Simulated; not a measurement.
# LuI2, PBE: a self-consistent calculation at fixed positions

Program: an electronic-structure code (development build), plane waves with its own PAW datasets. The cell is a known structure type with other elements put in, then strained and with its atoms displaced. It was generated, and needn't be a real material.

## Input

Lengths are in Å, energies in eV and positions fractional. Keys for the starting density, mixing and convergence are left out.

```yaml
crystal:
  lattice:
    - [-0.044079, 3.718292, 0.006382]
    - [3.831984, -0.044079, 0.071759]
    - [1.766151, 1.825741, -7.119982]
  atoms:
    - { symbol: Lu, position: [0.927449, 0.993097, 0.981305] }
    - { symbol: I, position: [0.382582, 0.338082, 0.273985] }
    - { symbol: I, position: [0.602727, 0.670807, 0.688703] }
kpoints:
  mp_grid: { grid: [5, 5, 3], shift: [0.5, 0.0, 0.5] }
magnetization:
  spin_polarized: false
scf:
  occupations: { method: fermi_dirac }
  lower_state_search: "off"
hamiltonian:
  pseudopotentials: { kind: paw }
  xc: pbe
basis:
  ecutwfc: 420
```

## Result

- Free energy: -29760.6250 eV per cell, -9920.2083 eV per atom (its zero depends on the PAW datasets)
- Energy extrapolated to zero smearing: -29760.5958 eV per cell
- Valence electrons: 59
- k-points at the start of the run: 38
- Spin: not polarised

Electrons near each atom are the smooth valence density's integral over a sphere (radii in Å: Lu 1.40, I 1.40). The spheres may overlap, only waves up to 11 Å⁻¹ are summed, and the values aren't ionic charges.

| Atom | Electrons |
|---|---|
| Lu 1 | 22.69 |
| I 2 | 15.09 |
| I 3 | 15.08 |

Long-wave Fourier components of the smooth valence density, as its integral over the cell times exp(-iG·r), in electrons:

| h k l | d, Å | Re | Im |
|---|---|---|---|
| 0 0 1 | 7.155 | 14.7 | 1.74 |
| 0 1 0 | 3.733 | 7.10 | 1.17 |
| 0 1 1 | 3.666 | 2.18 | 1.56 |
| 1 0 0 | 3.602 | -1.15 | 7.46 |
| 1 0 1 | 3.595 | 6.24 | 8.62 |
| 0 0 2 | 3.578 | -1.12 | -0.26 |
| 0 1 -1 | 3.041 | 36.8 | -4.14 |
| 1 0 -1 | 2.938 | 32.1 | 4.46 |
| 0 1 2 | 2.934 | 33.2 | 8.19 |
| 1 0 2 | 2.927 | 31.8 | 16.2 |
| 1 -1 0 | 2.699 | 31.7 | 7.68 |
| 1 1 1 | 2.637 | 30.4 | 11.5 |
| 1 -1 1 | 2.545 | 3.45 | 5.88 |
| 1 -1 -1 | 2.506 | 16.0 | 4.35 |

This state isn't known to be the ground state.
